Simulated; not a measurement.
# SnH6K2O6Ga, r2SCAN: a self-consistent calculation at fixed positions

Program: an electronic-structure code (development build), plane waves with its own PAW datasets. The cell is a crystal's, with a point defect. It was generated, and needn't be a real material.

## Input

Lengths are in Å, energies in eV and positions fractional. Keys for the starting density, mixing and convergence are left out.

```yaml
crystal:
  lattice:
    - [3.676206, 2.106113, 4.736841]
    - [-3.209767, 1.896911, 4.472156]
    - [0.052046, -3.911649, 4.564096]
  atoms:
    - { symbol: Sn, position: [0.00025, 0.994146, 0.006601] }
    - { symbol: H, position: [0.249086, 0.35469, 0.802362] }
    - { symbol: H, position: [0.781165, 0.251672, 0.358736] }
    - { symbol: H, position: [0.365721, 0.782977, 0.247299] }
    - { symbol: H, position: [0.745611, 0.6479, 0.192914] }
    - { symbol: H, position: [0.208962, 0.768007, 0.650545] }
    - { symbol: H, position: [0.64064, 0.178154, 0.77425] }
    - { symbol: K, position: [0.275025, 0.271653, 0.289721] }
    - { symbol: K, position: [0.706432, 0.721966, 0.722758] }
    - { symbol: O, position: [0.296862, 0.170668, 0.819792] }
    - { symbol: O, position: [0.782225, 0.30463, 0.177324] }
    - { symbol: O, position: [0.177313, 0.7981, 0.294055] }
    - { symbol: O, position: [0.687326, 0.827691, 0.202402] }
    - { symbol: O, position: [0.209213, 0.694271, 0.827906] }
    - { symbol: O, position: [0.812695, 0.203291, 0.698738] }
    - { symbol: Ga, position: [0.569945, 0.334925, 0.607999] }
kpoints:
  mp_grid: { grid: [3, 4, 4], shift: [0.5, 0.5, 0.5] }
magnetization:
  spin_polarized: false
scf:
  occupations: { method: fermi_dirac }
  lower_state_search: "off"
hamiltonian:
  pseudopotentials: { kind: paw }
  xc: r2scan
total_charge: 1
basis:
  ecutwfc: 500
```

## Result

- Free energy: -16423.0745 eV per cell, -1026.4422 eV per atom (its zero depends on the PAW datasets)
- Energy extrapolated to zero smearing: -16423.0740 eV per cell
- Valence electrons: 86
- k-points at the start of the run: 24
- Spin: not polarised

Electrons near each atom are the smooth valence density's integral over a sphere (radii in Å: Sn 1.40, H 0.66, K 1.40, O 0.95, Ga 1.40). The spheres may overlap, only waves up to 11 Å⁻¹ are summed, and the values aren't ionic charges.

| Atom | Electrons |
|---|---|
| Sn 1 | 12.10 |
| H 2 | 1.05 |
| H 3 | 1.00 |
| H 4 | 0.75 |
| H 5 | 1.00 |
| H 6 | 0.99 |
| H 7 | 1.17 |
| K 8 | 7.80 |
| K 9 | 7.82 |
| O 10 | 5.84 |
| O 11 | 5.75 |
| O 12 | 5.70 |
| O 13 | 5.76 |
| O 14 | 5.78 |
| O 15 | 5.91 |
| Ga 16 | 13.52 |

Long-wave Fourier components of the smooth valence density, as its integral over the cell times exp(-iG·r), in electrons:

| h k l | d, Å | Re | Im |
|---|---|---|---|
| 1 0 0 | 5.726 | 0.65 | 4.57 |
| 0 0 1 | 5.406 | 5.00 | 6.06 |
| 0 1 0 | 5.222 | 7.54 | -8.97 |
| 1 1 1 | 4.581 | -1.67 | 0.93 |
| 1 0 1 | 4.558 | 12.1 | -10.8 |
| 1 1 0 | 4.501 | 16.9 | 5.50 |
| 0 1 1 | 4.404 | 17.7 | 3.64 |
| 1 0 -1 | 3.507 | 18.6 | 2.40 |
| 1 -1 0 | 3.431 | 9.39 | -9.71 |
| 0 1 -1 | 3.329 | 7.95 | 10.5 |
| 2 1 1 | 3.090 | 15.3 | -4.69 |
| 1 1 2 | 2.957 | 11.9 | -7.68 |
| 1 -1 -1 | 2.931 | 1.23 | 5.97 |
| 1 1 -1 | 2.892 | 3.98 | -8.20 |

This state isn't known to be the ground state.
